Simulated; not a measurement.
# Mg3Sb2, a composed functional: a self-consistent calculation at fixed positions

Program: an electronic-structure code (development build), plane waves with its own PAW datasets. The cell is strained, with displaced atoms. It was generated, and needn't be a real material.

## Input

Lengths are in Å, energies in eV and positions fractional. Keys for the starting density, mixing and convergence are left out.

```yaml
crystal:
  lattice:
    - [2.336001, 4.04645, 0.007219]
    - [-2.334305, 4.045471, 0.005428]
    - [0.002832, 0.011543, 7.38501]
  atoms:
    - { symbol: Mg, position: [0.002719, 0.027049, 0.970873] }
    - { symbol: Sb, position: [0.302566, 0.302541, 0.228887] }
    - { symbol: Sb, position: [0.678036, 0.653729, 0.760242] }
    - { symbol: Mg, position: [0.40076, 0.294154, 0.588886] }
    - { symbol: Mg, position: [0.58488, 0.698675, 0.384102] }
kpoints:
  mp_grid: { grid: [5, 5, 3], shift: [0.0, 0.0, 0.5] }
magnetization:
  spin_polarized: false
scf:
  occupations: { method: gaussian, width: 0.0599 }
  lower_state_search: "off"
hamiltonian:
  pseudopotentials: { kind: paw }
  xc: { exchange: { pbe: 0.9, rpbe: 0.1 }, correlation: pbe }
basis:
  ecutwfc: 420
```

## Result

- Free energy: -18744.2230 eV per cell, -3748.8446 eV per atom (its zero depends on the PAW datasets)
- Energy extrapolated to zero smearing: -18744.2230 eV per cell
- Valence electrons: 60
- k-points at the start of the run: 38
- Spin: not polarised

Electrons near each atom are the smooth valence density's integral over a sphere (radii in Å: Mg 1.40, Sb 1.40). The spheres may overlap, only waves up to 11 Å⁻¹ are summed, and the values aren't ionic charges.

| Atom | Electrons |
|---|---|
| Mg 1 | 8.64 |
| Sb 2 | 13.23 |
| Sb 3 | 13.22 |
| Mg 4 | 8.94 |
| Mg 5 | 8.95 |

Long-wave Fourier components of the smooth valence density, as its integral over the cell times exp(-iG·r), in electrons:

| h k l | d, Å | Re | Im |
|---|---|---|---|
| 0 0 1 | 7.385 | -2.99 | 0.48 |
| 1 1 0 | 4.046 | -10.8 | -4.64 |
| 1 0 0 | 4.046 | -13.8 | -1.26 |
| 0 1 0 | 4.044 | -6.76 | -2.82 |
| 0 0 2 | 3.692 | -9.03 | 2.11 |
| 1 1 1 | 3.553 | 15.9 | 2.40 |
| 1 0 1 | 3.551 | 3.04 | 1.36 |
| 0 1 1 | 3.549 | 0.99 | -1.85 |
| 0 1 -1 | 3.546 | 19.0 | -0.52 |
| 1 0 -1 | 3.545 | 30.4 | -1.23 |
| 1 1 -1 | 3.544 | 2.67 | -5.69 |
| 1 1 2 | 2.732 | 30.0 | 7.23 |
| 1 0 2 | 2.730 | -0.58 | 0.51 |
| 0 1 2 | 2.728 | -2.41 | -0.39 |

This state isn't known to be the ground state.
